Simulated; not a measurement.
# Rb2MoNaF6, PBE +U: a self-consistent calculation at fixed positions

Program: an electronic-structure code (development build), plane waves with its own PAW datasets. The cell is strained, with displaced atoms. It was generated, and needn't be a real material.

## Input

Lengths are in Å, energies in eV and positions fractional. Keys for the starting density, mixing and convergence are left out.

```yaml
crystal:
  lattice:
    - [0.121713, 4.279613, 4.264585]
    - [4.297832, 0.032808, 4.353491]
    - [4.200019, 4.270706, 0.130621]
  atoms:
    - { symbol: Rb, position: [0.246628, 0.242465, 0.246326] }
    - { symbol: Rb, position: [0.759625, 0.736045, 0.753698] }
    - { symbol: Mo, position: [0.995016, 0.003816, 0.998821] }
    - { symbol: Na, position: [0.514115, 0.505346, 0.488066] }
    - { symbol: F, position: [0.770896, 0.230015, 0.234908] }
    - { symbol: F, position: [0.235048, 0.760783, 0.24036] }
    - { symbol: F, position: [0.229493, 0.772531, 0.752564] }
    - { symbol: F, position: [0.766152, 0.233872, 0.759539] }
    - { symbol: F, position: [0.240795, 0.237272, 0.766736] }
    - { symbol: F, position: [0.771051, 0.769107, 0.217232] }
kpoints:
  mp_grid: { grid: [4, 4, 4], shift: [0.0, 0.0, 0.5] }
magnetization:
  spin_polarized: true
scf:
  occupations: { method: fermi_dirac, width: 0.0101 }
hamiltonian:
  pseudopotentials: { kind: paw }
  xc: pbe
  hubbard: { projectors: atomic, sites: [{ species: Mo, l: d, u_eff: 2.82 }] }
basis:
  ecutwfc: 420
```

## Result

- Free energy: -17834.2488 eV per cell, -1783.4249 eV per atom (its zero depends on the PAW datasets)
- Energy extrapolated to zero smearing: -17834.2488 eV per cell
- Valence electrons: 83
- k-points at the start of the run: 32
- Spin: collinear
- Total spin moment of the cell: about 3.0 μB

Electrons near each atom are the smooth valence density's integral over a sphere (radii in Å: Rb 1.40, Mo 1.40, Na 1.40, F 0.96). The spheres may overlap, only waves up to 11 Å⁻¹ are summed, and the values aren't ionic charges. The spin moments are the program's own, from other spheres that don't overlap.

| Atom | Electrons | Spin moment, μB |
|---|---|---|
| Rb 1 | 7.47 | 0.00 |
| Rb 2 | 7.47 | 0.00 |
| Mo 3 | 13.20 | 1.51 |
| Na 4 | 8.53 | 0.00 |
| F 5 | 6.78 | 0.05 |
| F 6 | 6.74 | 0.03 |
| F 7 | 6.76 | 0.04 |
| F 8 | 6.76 | 0.04 |
| F 9 | 6.74 | 0.04 |
| F 10 | 6.77 | 0.04 |

Eigenvalues of the Hubbard occupation matrices (spin up; spin down):

- Mo 3 4d: 0.46 0.47 0.98 0.99 0.99; 0.23 0.24 0.24 0.42 0.44

Long-wave Fourier components of the smooth valence density, as its integral over the cell times exp(-iG·r), in electrons:

| h k l | d, Å | Re | Im |
|---|---|---|---|
| 1 1 1 | 4.994 | 4.69 | 0.51 |
| 0 1 0 | 4.943 | 6.86 | -0.03 |
| 1 0 0 | 4.804 | 7.60 | 0.90 |
| 0 0 1 | 4.791 | 6.68 | -0.34 |
| 1 0 1 | 4.259 | 18.4 | 1.21 |
| 1 1 0 | 4.239 | 18.5 | -0.64 |
| 0 1 1 | 4.184 | 18.5 | -0.43 |
| 1 2 1 | 3.058 | 12.2 | 0.76 |
| 2 1 1 | 3.019 | 11.9 | 0.39 |
| 1 1 2 | 2.992 | 11.7 | 0.31 |
| 0 1 -1 | 2.990 | 12.0 | -0.35 |
| 1 -1 0 | 2.977 | 12.0 | -0.70 |
| 1 0 -1 | 2.903 | 11.6 | 0.26 |
| 2 2 1 | 2.600 | 0.02 | 1.43 |

This state isn't known to be the ground state.
